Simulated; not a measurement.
# Pt2, PBE: a self-consistent calculation at fixed positions

Program: an electronic-structure code (development build), plane waves with its own PAW datasets. The system is an isolated atom, molecule or cluster in a periodic box.

## Input

Lengths are in Å, energies in eV and positions fractional. Keys for the starting density, mixing and convergence are left out.

```yaml
crystal:
  lattice:
    - [7.207489, 0.0, 0.0]
    - [0.0, 7.688909, 0.0]
    - [0.0, 0.0, 11.224433]
  atoms:
    - { symbol: Pt, position: [0.314878, 0.799826, 0.473802] }
    - { symbol: Pt, position: [0.05125, 0.890183, 0.613241] }
kpoints:
  mp_grid: { grid: [1, 1, 1], shift: [0.0, 0.0, 0.0] }
magnetization:
  spin_polarized: false
scf:
  occupations: { method: fermi_dirac }
  lower_state_search: "off"
hamiltonian:
  pseudopotentials: { kind: paw }
  xc: pbe
basis:
  ecutwfc: 420
```

## Result

- Free energy: -25038.4273 eV per cell, -12519.2136 eV per atom (its zero depends on the PAW datasets)
- Energy extrapolated to zero smearing: -25038.1874 eV per cell
- Valence electrons: 36
- k-points at the start of the run: 1
- Spin: not polarised

Electrons near each atom are the smooth valence density's integral over a sphere (radii in Å: Pt 1.40). The spheres may overlap, only waves up to 11 Å⁻¹ are summed, and the values aren't ionic charges.

| Atom | Electrons |
|---|---|
| Pt 1 | 16.55 |
| Pt 2 | 16.55 |

Long-wave Fourier components of the smooth valence density, as its integral over the cell times exp(-iG·r), in electrons:

| h k l | d, Å | Re | Im |
|---|---|---|---|
| 0 0 1 | 11.224 | -30.2 | 8.47 |
| 0 1 0 | 7.689 | 17.8 | 26.2 |
| 1 0 0 | 7.207 | 9.09 | -20.3 |
| 0 1 1 | 6.343 | -18.3 | -15.5 |
| 0 1 -1 | 6.343 | -9.94 | -29.7 |
| 1 0 1 | 6.065 | -4.25 | 28.7 |
| 1 0 -1 | 6.065 | -6.26 | 7.53 |
| 0 0 2 | 5.612 | 17.0 | -10.3 |
| 1 1 0 | 5.258 | 25.3 | -4.51 |
| 1 -1 0 | 5.258 | -7.14 | -11.6 |
| 1 1 1 | 4.762 | -25.8 | 12.5 |
| 1 1 -1 | 4.762 | -16.2 | -1.58 |
| 1 -1 1 | 4.762 | 16.7 | 15.4 |
| 1 -1 -1 | 4.762 | 0.27 | 0.92 |

This state isn't known to be the ground state.
